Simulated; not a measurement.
# N2H8Cl2, PBE: a self-consistent calculation at fixed positions

Program: an electronic-structure code (development build), plane waves with its own PAW datasets. The cell is a known structure type with other elements put in, then strained and with its atoms displaced. It was generated, and needn't be a real material.

## Input

Lengths are in Å, energies in eV and positions fractional. Keys for the starting density, mixing and convergence are left out.

```yaml
crystal:
  lattice:
    - [4.810698, 0.022216, 0.039618]
    - [-2.386109, 4.24804, 0.035056]
    - [0.063929, 0.102227, 7.806334]
  atoms:
    - { symbol: "N", position: [0.356532, 0.695606, 0.391666] }
    - { symbol: "N", position: [0.6423, 0.322597, 0.881342] }
    - { symbol: H, position: [0.340868, 0.654351, 0.242485] }
    - { symbol: H, position: [0.6777, 0.356694, 0.723988] }
    - { symbol: H, position: [0.439865, 0.501412, 0.435784] }
    - { symbol: H, position: [0.890089, 0.423682, 0.920071] }
    - { symbol: H, position: [0.458346, 0.936635, 0.412108] }
    - { symbol: H, position: [0.516618, 0.450506, 0.91128] }
    - { symbol: H, position: [0.061875, 0.53282, 0.410079] }
    - { symbol: H, position: [0.568615, 0.101034, 0.913173] }
    - { symbol: Cl, position: [0.347576, 0.678013, 0.023451] }
    - { symbol: Cl, position: [0.677283, 0.332238, 0.495219] }
kpoints:
  mp_grid: { grid: [4, 4, 3], shift: [0.0, 0.0, 0.0] }
magnetization:
  spin_polarized: false
scf:
  occupations: { method: fermi_dirac }
  lower_state_search: "off"
hamiltonian:
  pseudopotentials: { kind: paw }
  xc: pbe
basis:
  ecutwfc: 420
```

## Result

- Free energy: -3058.2657 eV per cell, -254.8555 eV per atom (its zero depends on the PAW datasets)
- Energy extrapolated to zero smearing: -3058.2657 eV per cell
- Valence electrons: 32
- k-points at the start of the run: 26
- Spin: not polarised

Electrons near each atom are the smooth valence density's integral over a sphere (radii in Å: N 1.02, H 0.66, Cl 1.28). The spheres may overlap, only waves up to 11 Å⁻¹ are summed, and the values aren't ionic charges.

| Atom | Electrons |
|---|---|
| N 1 | 5.27 |
| N 2 | 5.48 |
| H 3 | 0.76 |
| H 4 | 0.68 |
| H 5 | 0.68 |
| H 6 | 0.82 |
| H 7 | 0.92 |
| H 8 | 0.84 |
| H 9 | 0.69 |
| H 10 | 1.03 |
| Cl 11 | 6.33 |
| Cl 12 | 6.36 |

Long-wave Fourier components of the smooth valence density, as its integral over the cell times exp(-iG·r), in electrons:

| h k l | d, Å | Re | Im |
|---|---|---|---|
| 0 0 1 | 7.804 | -0.38 | -0.90 |
| 0 1 0 | 4.258 | -10.3 | 0.00 |
| 1 0 0 | 4.204 | -12.5 | 0.46 |
| 1 -1 0 | 4.172 | -11.2 | -0.02 |
| 0 0 2 | 3.902 | 11.2 | 10.0 |
| 0 1 1 | 3.779 | 7.16 | 1.45 |
| 1 0 1 | 3.744 | -6.80 | -1.76 |
| 0 1 -1 | 3.698 | -6.83 | 1.47 |
| 1 -1 1 | 3.682 | 7.41 | 2.25 |
| 1 -1 -1 | 3.677 | -5.91 | 0.98 |
| 1 0 -1 | 3.660 | 5.72 | -2.09 |
| 0 1 2 | 2.914 | -2.30 | -2.87 |
| 1 0 2 | 2.899 | -5.00 | -4.47 |
| 1 -1 2 | 2.852 | -2.58 | -3.41 |

This state isn't known to be the ground state.
